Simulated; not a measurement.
# Hg2Eu2, a composed functional: a self-consistent calculation at fixed positions

Program: an electronic-structure code (development build), plane waves with its own PAW datasets. The cell is strained, with displaced atoms. It was generated, and needn't be a real material.

## Input

Lengths are in Å, energies in eV and positions fractional. Keys for the starting density, mixing and convergence are left out.

```yaml
crystal:
  lattice:
    - [7.588853, 0.083993, 0.027937]
    - [0.041997, 3.740759, -0.052875]
    - [0.013969, -0.052875, 3.806807]
  atoms:
    - { symbol: Hg, position: [0.242787, 0.49822, 0.520308] }
    - { symbol: Hg, position: [0.73937, 0.511263, 0.509028] }
    - { symbol: Eu, position: [0.994054, 0.025245, 0.968511] }
    - { symbol: Eu, position: [0.49503, 0.992264, 0.997734] }
kpoints:
  mp_grid: { grid: [3, 5, 5], shift: [0.0, 0.0, 0.0] }
magnetization:
  spin_polarized: false
scf:
  occupations: { method: fermi_dirac, width: 0.0563 }
  lower_state_search: standard
hamiltonian:
  pseudopotentials: { kind: paw }
  xc: { exchange: r2scan, correlation: pbe }
basis:
  ecutwfc: 500
```

## Result

- Free energy: -45197.5264 eV per cell, -11299.3816 eV per atom (its zero depends on the PAW datasets)
- Energy extrapolated to zero smearing: -45197.4673 eV per cell
- Valence electrons: 74
- k-points at the start of the run: 38
- Spin: not polarised

Electrons near each atom are the smooth valence density's integral over a sphere (radii in Å: Hg 1.40, Eu 1.40). The spheres may overlap, only waves up to 11 Å⁻¹ are summed, and the values aren't ionic charges.

| Atom | Electrons |
|---|---|
| Hg 1 | 18.69 |
| Hg 2 | 18.69 |
| Eu 3 | 14.69 |
| Eu 4 | 14.69 |

Long-wave Fourier components of the smooth valence density, as its integral over the cell times exp(-iG·r), in electrons:

| h k l | d, Å | Re | Im |
|---|---|---|---|
| 1 0 0 | 7.587 | -0.40 | 0.07 |
| 0 0 1 | 3.806 | -6.75 | 5.18 |
| 2 0 0 | 3.794 | -6.50 | -1.74 |
| 0 1 0 | 3.739 | -6.76 | -0.37 |
| 1 0 1 | 3.412 | 1.00 | 1.96 |
| 1 0 -1 | 3.391 | -0.81 | -1.98 |
| 1 1 0 | 3.384 | -0.88 | -2.15 |
| 1 -1 0 | 3.324 | 1.20 | 2.34 |
| 0 1 -1 | 2.705 | 39.4 | -1.32 |
| 2 0 1 | 2.697 | 39.6 | 3.44 |
| 2 1 0 | 2.693 | 39.7 | 2.10 |
| 2 0 -1 | 2.676 | 39.1 | 3.92 |
| 2 -1 0 | 2.634 | 38.5 | 5.19 |
| 0 1 1 | 2.630 | 38.8 | -1.83 |

This state isn't known to be the ground state.
